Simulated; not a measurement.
# Au5Ba, r2SCAN: a self-consistent calculation at fixed positions

Program: an electronic-structure code (development build), plane waves with its own PAW datasets. The cell is a known structure type with other elements put in, at an estimated volume, with no exact symmetry. It was generated, and needn't be a real material.

## Input

Lengths are in Å, energies in eV and positions fractional. Keys for the starting density, mixing and convergence are left out.

```yaml
crystal:
  lattice:
    - [2.72597609, 4.78803226, 0.0426927]
    - [-2.84351295, 4.85589272, -0.08346315]
    - [0.10070216, -0.01879004, 4.44930581]
  atoms:
    - { symbol: Au, position: [0.326459, 0.303784, 0.996723] }
    - { symbol: Au, position: [0.693929, 0.655216, 0.038693] }
    - { symbol: Ba, position: [0.046586, 0.015615, 0.020956] }
    - { symbol: Au, position: [0.514586, 0.465957, 0.521626] }
    - { symbol: Au, position: [0.487424, 0.995362, 0.551795] }
    - { symbol: Au, position: [0.999809, 0.458322, 0.514594] }
kpoints:
  mp_grid: { grid: [4, 4, 4], shift: [0.0, 0.5, 0.0] }
magnetization:
  spin_polarized: false
scf:
  occupations: { method: fermi_dirac }
  lower_state_search: "off"
hamiltonian:
  pseudopotentials: { kind: paw }
  xc: r2scan
basis:
  ecutwfc: 500
```

## Result

- Free energy: -71783.2124 eV per cell, -11963.8687 eV per atom (its zero depends on the PAW datasets)
- Energy extrapolated to zero smearing: -71783.1889 eV per cell
- Valence electrons: 105
- k-points at the start of the run: 32
- Spin: not polarised

Electrons near each atom are the smooth valence density's integral over a sphere (radii in Å: Au 1.40, Ba 1.40). The spheres may overlap, only waves up to 11 Å⁻¹ are summed, and the values aren't ionic charges.

| Atom | Electrons |
|---|---|
| Au 1 | 18.19 |
| Au 2 | 18.05 |
| Ba 3 | 7.50 |
| Au 4 | 17.99 |
| Au 5 | 18.15 |
| Au 6 | 18.13 |

Long-wave Fourier components of the smooth valence density, as its integral over the cell times exp(-iG·r), in electrons:

| h k l | d, Å | Re | Im |
|---|---|---|---|
| 0 1 0 | 4.870 | -22.5 | -9.37 |
| 1 1 0 | 4.821 | -29.1 | -7.56 |
| 1 0 0 | 4.770 | -22.1 | -0.77 |
| 0 0 1 | 4.446 | -8.68 | 4.14 |
| 0 1 -1 | 3.357 | 2.13 | 1.09 |
| 1 0 1 | 3.310 | 8.71 | -5.23 |
| 1 1 -1 | 3.281 | 1.77 | 3.13 |
| 1 1 1 | 3.256 | -2.87 | -1.49 |
| 0 1 1 | 3.215 | 8.34 | 5.72 |
| 1 0 -1 | 3.197 | 2.32 | 3.07 |
| 1 2 0 | 2.812 | 11.9 | 3.14 |
| 1 -1 0 | 2.782 | 13.2 | -5.75 |
| 2 1 0 | 2.754 | 12.3 | -2.88 |
| 0 2 0 | 2.435 | 17.2 | 5.89 |

This state isn't known to be the ground state.
